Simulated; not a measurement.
# Sn8Hf4, r2SCAN with spin-orbit coupling: a self-consistent calculation at fixed positions

Program: an electronic-structure code (development build), plane waves with its own PAW datasets. The cell is a known structure type with other elements put in, at an estimated volume. It was generated, and needn't be a real material.

## Input

Lengths are in Å, energies in eV and positions fractional. Keys for the starting density, mixing and convergence are left out.

```yaml
crystal:
  lattice:
    - [0.0, 5.781423, 0.0]
    - [0.0, -2.890711, 9.789938]
    - [5.046729, 2.890711, 0.0]
  atoms:
    - { symbol: Sn, position: [0.4174, 0.8348, 0.0] }
    - { symbol: Sn, position: [0.5826, 0.1652, 0.0] }
    - { symbol: Sn, position: [0.8326, 0.6652, 0.5] }
    - { symbol: Sn, position: [0.6674, 0.3348, 0.5] }
    - { symbol: Sn, position: [0.8313, 0.0, 0.3374] }
    - { symbol: Sn, position: [0.1687, 0.0, 0.6626] }
    - { symbol: Sn, position: [0.4187, 0.5, 0.1626] }
    - { symbol: Sn, position: [0.0813, 0.5, 0.8374] }
    - { symbol: Hf, position: [0.1268, 0.2536, 0.0] }
    - { symbol: Hf, position: [0.8732, 0.7464, 0.0] }
    - { symbol: Hf, position: [0.1232, 0.2464, 0.5] }
    - { symbol: Hf, position: [0.3768, 0.7536, 0.5] }
kpoints:
  mp_grid: { grid: [4, 2, 4], shift: [0.0, 0.0, 0.5] }
magnetization:
  noncollinear: true
  spin_orbit: true
scf:
  occupations: { method: fermi_dirac, width: 0.011 }
hamiltonian:
  pseudopotentials: { kind: paw_fr }
  xc: r2scan
basis:
  ecutwfc: 500
```

## Result

- Free energy: -111059.2883 eV per cell, -9254.9407 eV per atom (its zero depends on the PAW datasets)
- Energy extrapolated to zero smearing: -111059.2869 eV per cell
- Valence electrons: 216
- k-points at the start of the run: 12
- Spin: spinor wavefunctions, with every site's spin moment under 0.01 μB

Electrons near each atom are the smooth valence density's integral over a sphere (radii in Å: Sn 1.40, Hf 1.40). The spheres may overlap, only waves up to 11 Å⁻¹ are summed, and the values aren't ionic charges.

| Atom | Electrons |
|---|---|
| Sn 1 | 12.29 |
| Sn 2 | 12.29 |
| Sn 3 | 12.29 |
| Sn 4 | 12.29 |
| Sn 5 | 12.31 |
| Sn 6 | 12.31 |
| Sn 7 | 12.31 |
| Sn 8 | 12.31 |
| Hf 9 | 24.10 |
| Hf 10 | 24.10 |
| Hf 11 | 24.10 |
| Hf 12 | 24.10 |

Long-wave Fourier components of the smooth valence density, as the integral over the cell of the density times exp(-iG·r), in electrons:

| h k l | d, Å | Re | Im |
|---|---|---|---|
| 0 2 0 | 4.895 | -64.9 | 0.00 |
| 1 0 0 | 4.860 | 22.2 | -22.2 |
| 1 -1 0 | 4.860 | 22.2 | 22.2 |
| 1 -1 1 | 4.860 | 22.2 | -22.2 |
| 1 0 1 | 4.860 | 22.2 | 22.2 |
| 0 1 1 | 4.486 | -2.58 | 0.00 |
| 0 1 -1 | 4.486 | -2.58 | 0.00 |
| 1 1 0 | 3.978 | -20.2 | -20.2 |
| 1 1 1 | 3.978 | -20.2 | 20.2 |
| 1 -2 0 | 3.978 | -20.2 | 20.2 |
| 1 -2 1 | 3.978 | -20.2 | -20.2 |
| 1 2 0 | 3.087 | -1.07 | 1.07 |
| 1 -3 0 | 3.087 | -1.07 | -1.07 |
| 1 -3 1 | 3.087 | -1.07 | 1.07 |

This state isn't known to be the ground state.
